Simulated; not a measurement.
# Cd8Ag2Pd2, r2SCAN: a self-consistent calculation at fixed positions

Program: an electronic-structure code (development build), plane waves with its own PAW datasets. The cell is a known structure type with other elements put in, at an estimated volume. It was generated, and needn't be a real material.

## Input

Lengths are in Å, energies in eV and positions fractional. Keys for the starting density, mixing and convergence are left out.

```yaml
crystal:
  lattice:
    - [0.0, 3.984238, 0.0]
    - [2.986459, -1.992119, 5.349264]
    - [9.86006, 1.992119, -5.349264]
  atoms:
    - { symbol: Cd, position: [0.3042, 0.1299, 0.1467] }
    - { symbol: Cd, position: [0.821, 0.3701, 0.3533] }
    - { symbol: Cd, position: [0.6958, 0.8701, 0.8533] }
    - { symbol: Cd, position: [0.179, 0.6299, 0.6467] }
    - { symbol: Cd, position: [0.2339, 0.3246, 0.9112] }
    - { symbol: Cd, position: [0.3205, 0.1754, 0.5888] }
    - { symbol: Cd, position: [0.7661, 0.6754, 0.0888] }
    - { symbol: Cd, position: [0.6795, 0.8246, 0.4112] }
    - { symbol: Ag, position: [0.7415, 0.25, 0.75] }
    - { symbol: Ag, position: [0.2585, 0.75, 0.25] }
    - { symbol: Pd, position: [0.0, 0.0, 0.0] }
    - { symbol: Pd, position: [0.5, 0.5, 0.5] }
kpoints:
  mp_grid: { grid: [5, 3, 2], shift: [0.5, 0.5, 0.0] }
magnetization:
  spin_polarized: false
scf:
  occupations: { method: gaussian, width: 0.1752 }
  lower_state_search: "off"
hamiltonian:
  pseudopotentials: { kind: paw }
  xc: r2scan
basis:
  ecutwfc: 500
```

## Result

- Free energy: -95314.2899 eV per cell, -7942.8575 eV per atom (its zero depends on the PAW datasets)
- Energy extrapolated to zero smearing: -95314.2698 eV per cell
- Valence electrons: 234
- k-points at the start of the run: 16
- Spin: not polarised

Electrons near each atom are the smooth valence density's integral over a sphere (radii in Å: Cd 1.40, Ag 1.40, Pd 1.40). The spheres may overlap, only waves up to 11 Å⁻¹ are summed, and the values aren't ionic charges.

| Atom | Electrons |
|---|---|
| Cd 1 | 18.96 |
| Cd 2 | 18.96 |
| Cd 3 | 18.96 |
| Cd 4 | 18.96 |
| Cd 5 | 19.02 |
| Cd 6 | 19.02 |
| Cd 7 | 19.02 |
| Cd 8 | 19.02 |
| Ag 9 | 18.18 |
| Ag 10 | 18.18 |
| Pd 11 | 18.32 |
| Pd 12 | 18.31 |

Long-wave Fourier components of the smooth valence density, as its integral over the cell times exp(-iG·r), in electrons:

| h k l | d, Å | Re | Im |
|---|---|---|---|
| 0 0 2 | 5.608 | 10.2 | 0.00 |
| 0 1 1 | 5.404 | 59.1 | 0.00 |
| 0 1 -1 | 5.349 | 7.88 | 0.00 |
| 1 0 1 | 3.738 | 27.5 | 0.00 |
| 1 -1 0 | 3.738 | 27.5 | 0.00 |
| 1 0 0 | 3.734 | -8.58 | 0.00 |
| 1 -1 1 | 3.734 | 8.60 | 0.00 |
| 1 0 2 | 3.385 | -52.6 | 0.00 |
| 1 -1 -1 | 3.385 | 52.6 | 0.00 |
| 1 0 -1 | 3.375 | 24.4 | 0.00 |
| 1 -1 2 | 3.375 | 24.4 | 0.00 |
| 0 1 3 | 3.209 | -0.19 | 0.00 |
| 0 1 -3 | 3.174 | -16.7 | 0.00 |
| 0 2 0 | 3.063 | -37.4 | 0.00 |

This state isn't known to be the ground state.
